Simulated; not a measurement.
# In4Co2, PBE: a self-consistent calculation at fixed positions

Program: an electronic-structure code (development build), plane waves with its own PAW datasets. The cell is a known structure type with other elements put in, at an estimated volume. It was generated, and needn't be a real material.

## Input

Lengths are in Å, energies in eV and positions fractional. Keys for the starting density, mixing and convergence are left out.

```yaml
crystal:
  lattice:
    - [-3.173689, 3.173689, 2.720946]
    - [3.173689, -3.173689, 2.720946]
    - [3.173689, 3.173689, -2.720946]
  atoms:
    - { symbol: In, position: [0.658, 0.158, 0.816] }
    - { symbol: In, position: [0.158, 0.342, 0.5] }
    - { symbol: In, position: [0.342, 0.842, 0.184] }
    - { symbol: In, position: [0.842, 0.658, 0.5] }
    - { symbol: Co, position: [0.25, 0.25, 0.0] }
    - { symbol: Co, position: [0.75, 0.75, 0.0] }
kpoints:
  mp_grid: { grid: [4, 4, 4], shift: [0.5, 0.5, 0.5] }
magnetization:
  spin_polarized: false
scf:
  occupations: { method: fermi_dirac }
  lower_state_search: "off"
hamiltonian:
  pseudopotentials: { kind: paw }
  xc: pbe
basis:
  ecutwfc: 420
```

## Result

- Free energy: -32643.0318 eV per cell, -5440.5053 eV per atom (its zero depends on the PAW datasets)
- Energy extrapolated to zero smearing: -32642.9276 eV per cell
- Valence electrons: 86
- k-points at the start of the run: 11
- Spin: not polarised

Electrons near each atom are the smooth valence density's integral over a sphere (radii in Å: In 1.40, Co 1.39). The spheres may overlap, only waves up to 11 Å⁻¹ are summed, and the values aren't ionic charges.

| Atom | Electrons |
|---|---|
| In 1 | 11.54 |
| In 2 | 11.54 |
| In 3 | 11.54 |
| In 4 | 11.54 |
| Co 5 | 16.64 |
| Co 6 | 16.64 |

Long-wave Fourier components of the smooth valence density, as the integral over the cell of the density times exp(-iG·r), in electrons:

| h k l | d, Å | Re | Im |
|---|---|---|---|
| 0 0 1 | 4.488 | 17.7 | 0.00 |
| 1 -1 0 | 4.488 | 17.7 | 0.00 |
| 1 -1 1 | 3.174 | 13.3 | 0.00 |
| 1 -1 -1 | 3.174 | 13.3 | 0.00 |
| 1 1 -1 | 2.721 | 3.67 | 0.00 |
| 0 1 1 | 2.517 | 19.4 | 0.00 |
| 0 1 -2 | 2.517 | -19.4 | 0.00 |
| 1 0 1 | 2.517 | -19.4 | 0.00 |
| 1 0 -2 | 2.517 | 19.4 | 0.00 |
| 1 -2 0 | 2.517 | -19.4 | 0.00 |
| 1 -2 1 | 2.517 | 19.4 | 0.00 |
| 2 -1 0 | 2.517 | 19.4 | 0.00 |
| 2 -1 -1 | 2.517 | -19.4 | 0.00 |
| 0 2 -1 | 2.327 | -28.4 | 0.00 |

This state isn't known to be the ground state. Spin polarisation was switched off, and a magnetic state may lie much lower.
